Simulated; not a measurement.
# Ca4Cd2As4, r2SCANh: a self-consistent calculation at fixed positions

Program: an electronic-structure code (development build), plane waves with its own PAW datasets. The cell is a known structure type with other elements put in, then strained and with its atoms displaced. It was generated, and needn't be a real material.

## Input

Lengths are in Å, energies in eV and positions fractional. Keys for the starting density, mixing and convergence are left out.

```yaml
crystal:
  lattice:
    - [4.399479, -0.108817, -0.087684]
    - [2.406609, -8.189039, 0.118344]
    - [0.149664, 0.145616, -7.418689]
  atoms:
    - { symbol: Ca, position: [0.318993, 0.39865, 0.372062] }
    - { symbol: Ca, position: [0.698773, 0.589207, 0.904692] }
    - { symbol: Ca, position: [0.467805, 0.053524, 0.759517] }
    - { symbol: Ca, position: [0.547144, 0.934298, 0.228089] }
    - { symbol: Cd, position: [0.076667, 0.781615, 0.576465] }
    - { symbol: Cd, position: [0.978842, 0.171336, 0.063704] }
    - { symbol: As, position: [0.061009, 0.871733, 0.949923] }
    - { symbol: As, position: [0.918073, 0.142029, 0.46464] }
    - { symbol: As, position: [0.347852, 0.320149, 0.004116] }
    - { symbol: As, position: [0.690037, 0.644032, 0.49231] }
kpoints:
  mp_grid: { grid: [3, 1, 2], shift: [0, 0, 0] }
magnetization:
  spin_polarized: false
scf:
  occupations: { method: fermi_dirac, width: 0.0157 }
hamiltonian:
  pseudopotentials: { kind: paw }
  xc: r2scanh
basis:
  ecutwfc: 500
```

## Result

The hybrid ran on the mesh above. Its free energy and density were then corrected to a 4×3×3 mesh, by adding the change that an r2SCAN run showed between the two meshes.

- Free energy: -43289.3706 eV per cell, -4328.9371 eV per atom (its zero depends on the PAW datasets)
- Valence electrons: 140
- k-points at the start of the run: 4
- Spin: not polarised

Electrons near each atom are the smooth valence density's integral over a sphere (radii in Å: Ca 1.40, Cd 1.40, As 1.40). The spheres may overlap, only waves up to 11 Å⁻¹ are summed, and the values aren't ionic charges.

| Atom | Electrons |
|---|---|
| Ca 1 | 8.40 |
| Ca 2 | 8.30 |
| Ca 3 | 8.45 |
| Ca 4 | 8.39 |
| Cd 5 | 18.85 |
| Cd 6 | 18.97 |
| As 7 | 14.22 |
| As 8 | 14.03 |
| As 9 | 14.33 |
| As 10 | 14.22 |

Long-wave Fourier components of the smooth valence density, as its integral over the cell times exp(-iG·r), in electrons:

| h k l | d, Å | Re | Im |
|---|---|---|---|
| 0 1 0 | 8.122 | 18.5 | -0.63 |
| 0 0 1 | 7.410 | 3.06 | 0.23 |
| 0 1 -1 | 5.589 | 27.1 | -26.6 |
| 0 1 1 | 5.365 | -10.9 | -24.3 |
| 1 1 0 | 4.296 | 12.8 | 0.34 |
| 1 0 0 | 4.186 | 21.7 | -1.64 |
| 0 2 0 | 4.061 | -21.8 | -7.98 |
| 1 1 1 | 3.766 | -8.56 | -0.50 |
| 1 0 1 | 3.726 | 1.17 | -10.0 |
| 0 0 2 | 3.705 | 51.2 | 0.49 |
| 1 1 -1 | 3.669 | 4.03 | -5.08 |
| 0 2 -1 | 3.624 | 1.43 | 17.8 |
| 1 0 -1 | 3.569 | -3.39 | -14.5 |
| 0 2 1 | 3.501 | 6.20 | 14.3 |

This state isn't known to be the ground state.
